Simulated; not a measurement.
# Ag2Hg4Ti2Ir2B2Ba, PBE: a self-consistent calculation at fixed positions

Program: an electronic-structure code (development build), plane waves with its own PAW datasets. The cell is a stack of two films. It was generated, and needn't be a real material.

## Input

Lengths are in Å, energies in eV and positions fractional. Keys for the starting density, mixing and convergence are left out.

```yaml
crystal:
  lattice:
    - [4.104345, 0.016707, -0.035357]
    - [-0.016895, -4.084332, -0.052997]
    - [-0.131402, 0.194765, 14.900077]
  atoms:
    - { symbol: Ag, position: [0.84536, 0.296105, 0.068878] }
    - { symbol: Ag, position: [0.807303, 0.315092, 0.36894] }
    - { symbol: Hg, position: [0.346668, 0.785225, 0.066633] }
    - { symbol: Hg, position: [0.284558, 0.824323, 0.35857] }
    - { symbol: Hg, position: [0.29981, 0.310636, 0.218311] }
    - { symbol: Hg, position: [0.302125, 0.333516, 0.510261] }
    - { symbol: Ti, position: [0.851286, 0.806208, 0.219328] }
    - { symbol: Ti, position: [0.792058, 0.792309, 0.51217] }
    - { symbol: Ir, position: [0.063055, 0.402414, 0.655933] }
    - { symbol: Ir, position: [0.54855, 0.880949, 0.655059] }
    - { symbol: B, position: [0.547896, 0.399272, 0.931867] }
    - { symbol: B, position: [0.58297, 0.398105, 0.751236] }
    - { symbol: Ba, position: [0.047325, 0.922986, 0.842549] }
kpoints:
  mp_grid: { grid: [5, 5, 2], shift: [0.5, 0.0, 0.5] }
magnetization:
  spin_polarized: false
scf:
  occupations: { method: fermi_dirac }
  lower_state_search: "off"
hamiltonian:
  pseudopotentials: { kind: paw }
  xc: pbe
basis:
  ecutwfc: 420
```

## Result

- Free energy: -105560.9141 eV per cell, -8120.0703 eV per atom (its zero depends on the PAW datasets)
- Energy extrapolated to zero smearing: -105560.7087 eV per cell
- Valence electrons: 192
- k-points at the start of the run: 25
- Spin: not polarised

Electrons near each atom are the smooth valence density's integral over a sphere (radii in Å: Ag 1.40, Hg 1.40, Ti 1.40, Ir 1.40, B 1.15, Ba 1.40). The spheres may overlap, only waves up to 11 Å⁻¹ are summed, and the values aren't ionic charges.

| Atom | Electrons |
|---|---|
| Ag 1 | 18.10 |
| Ag 2 | 18.18 |
| Hg 3 | 18.62 |
| Hg 4 | 18.76 |
| Hg 5 | 18.77 |
| Hg 6 | 18.90 |
| Ti 7 | 10.73 |
| Ti 8 | 10.90 |
| Ir 9 | 15.90 |
| Ir 10 | 15.84 |
| B 11 | 2.19 |
| B 12 | 2.36 |
| Ba 13 | 7.40 |

Long-wave Fourier components of the smooth valence density, as its integral over the cell times exp(-iG·r), in electrons:

| h k l | d, Å | Re | Im |
|---|---|---|---|
| 0 0 1 | 14.895 | -26.0 | -33.6 |
| 0 0 2 | 7.447 | 4.81 | -26.0 |
| 0 0 3 | 4.965 | 17.9 | -14.9 |
| 1 0 0 | 4.104 | 1.05 | -15.4 |
| 0 1 0 | 4.083 | -7.43 | -8.68 |
| 1 0 -1 | 3.974 | 9.24 | 4.70 |
| 0 1 -1 | 3.964 | 11.8 | 1.66 |
| 1 0 1 | 3.939 | -4.80 | 3.65 |
| 0 1 1 | 3.912 | -1.24 | 6.65 |
| 0 0 4 | 3.724 | -11.9 | -12.0 |
| 1 0 -2 | 3.621 | -1.64 | -2.28 |
| 0 1 -2 | 3.620 | -2.73 | -7.84 |
| 1 0 2 | 3.568 | -7.01 | 7.97 |
| 0 1 2 | 3.542 | -6.76 | 5.11 |

This state isn't known to be the ground state.
